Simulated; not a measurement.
# Ir2LiO6Ag3, PBE: a self-consistent calculation at fixed positions

Program: an electronic-structure code (development build), plane waves with its own PAW datasets. The cell is a slab in vacuum. It was generated, and needn't be a real material.

## Input

Lengths are in Å, energies in eV and positions fractional. Keys for the starting density, mixing and convergence are left out.

```yaml
crystal:
  lattice:
    - [5.403138, 0.0, 0.0]
    - [0.976936, 6.560324, 0.0]
    - [0.0, 0.0, 18.63787563]
  atoms:
    - { symbol: Ir, position: [0.586151, 0.092973, 0.51845822] }
    - { symbol: Ir, position: [0.077186, 0.197818, 0.60335669] }
    - { symbol: Li, position: [0.087846, 0.035133, 0.43886538] }
    - { symbol: O, position: [0.295904, 0.883802, 0.55692091] }
    - { symbol: O, position: [0.424106, 0.321692, 0.59424987] }
    - { symbol: O, position: [0.774005, 0.986241, 0.6120914] }
    - { symbol: O, position: [0.360295, 0.212319, 0.44120741] }
    - { symbol: O, position: [0.872766, 0.240092, 0.50565683] }
    - { symbol: O, position: [0.807315, 0.907756, 0.46743176] }
    - { symbol: Ag, position: [0.368367, 0.487864, 0.3879086] }
    - { symbol: Ag, position: [0.788082, 0.585216, 0.48616383] }
    - { symbol: Ag, position: [0.358135, 0.608163, 0.55454613] }
kpoints:
  mp_grid: { grid: [4, 3, 1], shift: [0.5, 0.5, 0.0] }
magnetization:
  spin_polarized: false
scf:
  occupations: { method: fermi_dirac }
hamiltonian:
  pseudopotentials: { kind: paw }
  xc: pbe
basis:
  ecutwfc: 420
efield:
  axis: 3
  dipole_correction: true
```

## Result

- Free energy: -50235.8900 eV per cell, -4186.3242 eV per atom (its zero depends on the PAW datasets)
- Energy extrapolated to zero smearing: -50235.7317 eV per cell
- Valence electrons: 130
- k-points at the start of the run: 6
- Spin: not polarised

Electrons near each atom are the smooth valence density's integral over a sphere (radii in Å: Ir 1.40, Li 1.40, O 0.95, Ag 1.40). The spheres may overlap, only waves up to 11 Å⁻¹ are summed, and the values aren't ionic charges.

| Atom | Electrons |
|---|---|
| Ir 1 | 16.28 |
| Ir 2 | 15.44 |
| Li 3 | 3.11 |
| O 4 | 5.58 |
| O 5 | 5.55 |
| O 6 | 5.40 |
| O 7 | 5.59 |
| O 8 | 5.59 |
| O 9 | 5.66 |
| Ag 10 | 17.91 |
| Ag 11 | 17.93 |
| Ag 12 | 18.49 |

Long-wave Fourier components of the smooth valence density, as its integral over the cell times exp(-iG·r), in electrons:

| h k l | d, Å | Re | Im |
|---|---|---|---|
| 0 0 1 | 18.638 | -116 | 9.69 |
| 0 0 2 | 9.319 | 79.5 | -16.7 |
| 0 1 0 | 6.560 | -11.8 | -13.4 |
| 0 0 3 | 6.213 | -37.3 | 19.4 |
| 0 1 1 | 6.188 | 14.8 | 23.4 |
| 0 1 -1 | 6.188 | 4.04 | -3.70 |
| 0 1 2 | 5.364 | -11.1 | -20.3 |
| 0 1 -2 | 5.364 | 3.75 | 18.2 |
| 1 0 0 | 5.344 | -18.6 | -6.85 |
| 1 0 1 | 5.137 | 16.3 | 9.30 |
| 1 0 -1 | 5.137 | 17.2 | -4.57 |
| 0 0 4 | 4.660 | 4.86 | -17.5 |
| 1 0 2 | 4.636 | -13.8 | 0.77 |
| 1 0 -2 | 4.636 | -10.1 | 17.3 |

This state isn't known to be the ground state.
